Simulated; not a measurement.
# Ge6Mn6ScGa, PBE: a self-consistent calculation at fixed positions

Program: an electronic-structure code (development build), plane waves with its own PAW datasets. The cell is a crystal's, with a point defect. It was generated, and needn't be a real material.

## Input

Lengths are in Å, energies in eV and positions fractional. Keys for the starting density, mixing and convergence are left out.

```yaml
crystal:
  lattice:
    - [5.366198, -0.044594, 0.082841]
    - [-2.721719, 4.562929, -0.15109]
    - [0.129631, -0.198161, 8.680818]
  atoms:
    - { symbol: Ge, position: [0.001814, 0.004328, 0.175992] }
    - { symbol: Ge, position: [0.027349, 0.019248, 0.823963] }
    - { symbol: Mn, position: [0.524568, 0.018775, 0.251068] }
    - { symbol: Mn, position: [0.488903, 0.482135, 0.239535] }
    - { symbol: Mn, position: [0.980166, 0.482326, 0.246872] }
    - { symbol: Mn, position: [0.01215, 0.504801, 0.750658] }
    - { symbol: Mn, position: [0.496406, 0.500025, 0.750211] }
    - { symbol: Mn, position: [0.504995, 0.998314, 0.751073] }
    - { symbol: Sc, position: [0.997228, 0.991765, 0.499972] }
    - { symbol: Ge, position: [0.349772, 0.681148, 0.985496] }
    - { symbol: Ge, position: [0.672155, 0.33011, 0.999305] }
    - { symbol: Ge, position: [0.333548, 0.668875, 0.50037] }
    - { symbol: Ge, position: [0.666743, 0.337002, 0.503589] }
    - { symbol: Ga, position: [0.255601, 0.023859, 0.991467] }
kpoints:
  mp_grid: { grid: [4, 4, 2], shift: [0.5, 0.5, 0.5] }
magnetization:
  spin_polarized: false
scf:
  occupations: { method: fermi_dirac }
  lower_state_search: "off"
hamiltonian:
  pseudopotentials: { kind: paw }
  xc: pbe
basis:
  ecutwfc: 420
```

## Result

- Free energy: -55074.1318 eV per cell, -3933.8666 eV per atom (its zero depends on the PAW datasets)
- Energy extrapolated to zero smearing: -55073.7036 eV per cell
- Valence electrons: 198
- k-points at the start of the run: 16
- Spin: not polarised

Electrons near each atom are the smooth valence density's integral over a sphere (radii in Å: Ge 1.40, Mn 1.40, Sc 1.40, Ga 1.40). The spheres may overlap, only waves up to 11 Å⁻¹ are summed, and the values aren't ionic charges.

| Atom | Electrons |
|---|---|
| Ge 1 | 13.35 |
| Ge 2 | 13.54 |
| Mn 3 | 14.64 |
| Mn 4 | 14.54 |
| Mn 5 | 14.55 |
| Mn 6 | 14.60 |
| Mn 7 | 14.59 |
| Mn 8 | 14.74 |
| Sc 9 | 9.42 |
| Ge 10 | 13.33 |
| Ge 11 | 13.55 |
| Ge 12 | 12.99 |
| Ge 13 | 13.01 |
| Ga 14 | 14.11 |

Long-wave Fourier components of the smooth valence density, as its integral over the cell times exp(-iG·r), in electrons:

| h k l | d, Å | Re | Im |
|---|---|---|---|
| 0 0 1 | 8.671 | 15.3 | 2.29 |
| 1 -1 0 | 4.650 | -16.1 | -10.2 |
| 1 0 0 | 4.586 | -18.2 | -10.2 |
| 0 1 0 | 4.537 | -5.21 | -6.13 |
| 0 0 2 | 4.335 | -23.9 | 1.11 |
| 1 -1 1 | 4.185 | 2.41 | -10.5 |
| 0 1 -1 | 4.099 | 17.0 | -2.53 |
| 1 0 1 | 4.057 | 6.78 | -11.7 |
| 1 0 -1 | 4.051 | -5.47 | -9.59 |
| 1 -1 -1 | 4.015 | 4.49 | -9.16 |
| 0 1 1 | 3.945 | 8.21 | -2.87 |
| 1 -1 2 | 3.252 | -3.14 | -12.4 |
| 0 1 -2 | 3.210 | 7.65 | 1.05 |
| 1 0 2 | 3.153 | -0.59 | -9.01 |

This state isn't known to be the ground state.
